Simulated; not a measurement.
# CaF6Ti, a composed functional: a self-consistent calculation at fixed positions

Program: an electronic-structure code (development build), plane waves with its own PAW datasets. The cell is a slab in vacuum. It was generated, and needn't be a real material.

## Input

Lengths are in Å, energies in eV and positions fractional. Keys for the starting density, mixing and convergence are left out.

```yaml
crystal:
  lattice:
    - [5.794266, 0.0, 0.0]
    - [-0.083768, -5.637323, 0.0]
    - [0.0, 0.0, 19.33339747]
  atoms:
    - { symbol: Ca, position: [0.84471, 0.138187, 0.55274344] }
    - { symbol: F, position: [0.83237, 0.131508, 0.43965371] }
    - { symbol: F, position: [0.572399, 0.880186, 0.55060038] }
    - { symbol: F, position: [0.587514, 0.379494, 0.53801812] }
    - { symbol: F, position: [0.424214, 0.614441, 0.45264624] }
    - { symbol: F, position: [0.176392, 0.878739, 0.56034629] }
    - { symbol: F, position: [0.155903, 0.36129, 0.55919772] }
    - { symbol: Ti, position: [0.37521, 0.635943, 0.55065924] }
kpoints:
  mp_grid: { grid: [3, 3, 1], shift: [0.0, 0.5, 0.0] }
magnetization:
  spin_polarized: false
scf:
  occupations: { method: fermi_dirac }
  lower_state_search: "off"
hamiltonian:
  pseudopotentials: { kind: paw }
  xc: { exchange: { slater: 0.12, pbe: 0.88 }, correlation: lyp }
efield:
  axis: 3
  dipole_correction: true
basis:
  ecutwfc: 420
```

## Result

- Free energy: -9148.3469 eV per cell, -1143.5434 eV per atom (its zero depends on the PAW datasets)
- Energy extrapolated to zero smearing: -9148.3020 eV per cell
- Valence electrons: 64
- k-points at the start of the run: 5
- Spin: not polarised

Electrons near each atom are the smooth valence density's integral over a sphere (radii in Å: Ca 1.40, F 0.96, Ti 1.40). The spheres may overlap, only waves up to 11 Å⁻¹ are summed, and the values aren't ionic charges.

| Atom | Electrons |
|---|---|
| Ca 1 | 8.75 |
| F 2 | 6.55 |
| F 3 | 6.76 |
| F 4 | 6.72 |
| F 5 | 6.55 |
| F 6 | 6.72 |
| F 7 | 6.69 |
| Ti 8 | 12.04 |

Long-wave Fourier components of the smooth valence density, as its integral over the cell times exp(-iG·r), in electrons:

| h k l | d, Å | Re | Im |
|---|---|---|---|
| 0 0 1 | 19.333 | -59.9 | 10.8 |
| 0 0 2 | 9.667 | 48.6 | -19.9 |
| 0 0 3 | 6.444 | -32.2 | 25.8 |
| 1 0 0 | 5.794 | -9.90 | -2.56 |
| 0 1 0 | 5.637 | -1.08 | 0.01 |
| 1 0 1 | 5.550 | 13.5 | 1.31 |
| 1 0 -1 | 5.550 | 5.92 | 3.24 |
| 0 1 1 | 5.412 | 0.27 | -0.04 |
| 0 1 -1 | 5.412 | 2.33 | -0.09 |
| 1 0 2 | 4.969 | -15.9 | 0.39 |
| 1 0 -2 | 4.969 | -2.39 | -3.37 |
| 0 1 2 | 4.870 | -0.09 | 0.17 |
| 0 1 -2 | 4.870 | -3.68 | 0.28 |
| 0 0 4 | 4.833 | 13.7 | -28.0 |

This state isn't known to be the ground state.
